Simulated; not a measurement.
# PdC, r2SCANh: a self-consistent calculation at fixed positions

Program: an electronic-structure code (development build), plane waves with its own PAW datasets. The cell is a known structure type with other elements put in, then strained and with its atoms displaced. It was generated, and needn't be a real material.

## Input

Lengths are in Å, energies in eV and positions fractional. Keys for the starting density, mixing and convergence are left out.

```yaml
crystal:
  lattice:
    - [2.708369, 0.005998, 0.020923]
    - [0.005998, 2.732415, 0.025291]
    - [0.020923, 0.025291, 2.782169]
  atoms:
    - { symbol: Pd, position: [0.541124, 0.47362, 0.565939] }
    - { symbol: C, position: [0.957714, 0.026718, 0.079498] }
kpoints:
  mp_grid: { grid: [5, 4, 4], shift: [0, 0, 0] }
magnetization:
  spin_polarized: false
scf:
  occupations: { method: fermi_dirac, width: 0.0315 }
hamiltonian:
  pseudopotentials: { kind: paw }
  xc: r2scanh
basis:
  ecutwfc: 500
```

## Result

The hybrid ran on the mesh above. Its free energy and density were then corrected to a 7×7×6 mesh, by adding the change that an r2SCAN run showed between the two meshes.

- Free energy: -7232.9686 eV per cell, -3616.4843 eV per atom (its zero depends on the PAW datasets)
- Valence electrons: 22
- k-points at the start of the run: 42
- Spin: not polarised

Electrons near each atom are the smooth valence density's integral over a sphere (radii in Å: Pd 1.40, C 1.06). The spheres may overlap, only waves up to 11 Å⁻¹ are summed, and the values aren't ionic charges.

| Atom | Electrons |
|---|---|
| Pd 1 | 17.64 |
| C 2 | 3.49 |

Long-wave Fourier components of the smooth valence density, as its integral over the cell times exp(-iG·r), in electrons:

| h k l | d, Å | Re | Im |
|---|---|---|---|
| 0 0 1 | 2.782 | -8.20 | 3.41 |
| 0 1 0 | 2.732 | -8.61 | -2.12 |
| 1 0 0 | 2.708 | -8.37 | 3.25 |
| 0 1 1 | 1.967 | 7.85 | -2.40 |
| 1 0 1 | 1.955 | 6.59 | -4.72 |
| 0 1 -1 | 1.931 | 6.81 | 4.18 |
| 1 1 0 | 1.927 | 7.94 | -0.55 |
| 1 0 -1 | 1.926 | 7.63 | 1.74 |
| 1 -1 0 | 1.919 | 7.21 | -2.51 |
| 1 1 1 | 1.602 | -3.80 | 2.17 |
| 1 -1 -1 | 1.581 | -4.48 | 0.40 |
| 1 -1 1 | 1.578 | -2.71 | 3.49 |
| 1 1 -1 | 1.567 | -4.05 | -1.22 |
| 0 0 2 | 1.391 | 2.49 | -2.78 |

This state isn't known to be the ground state.
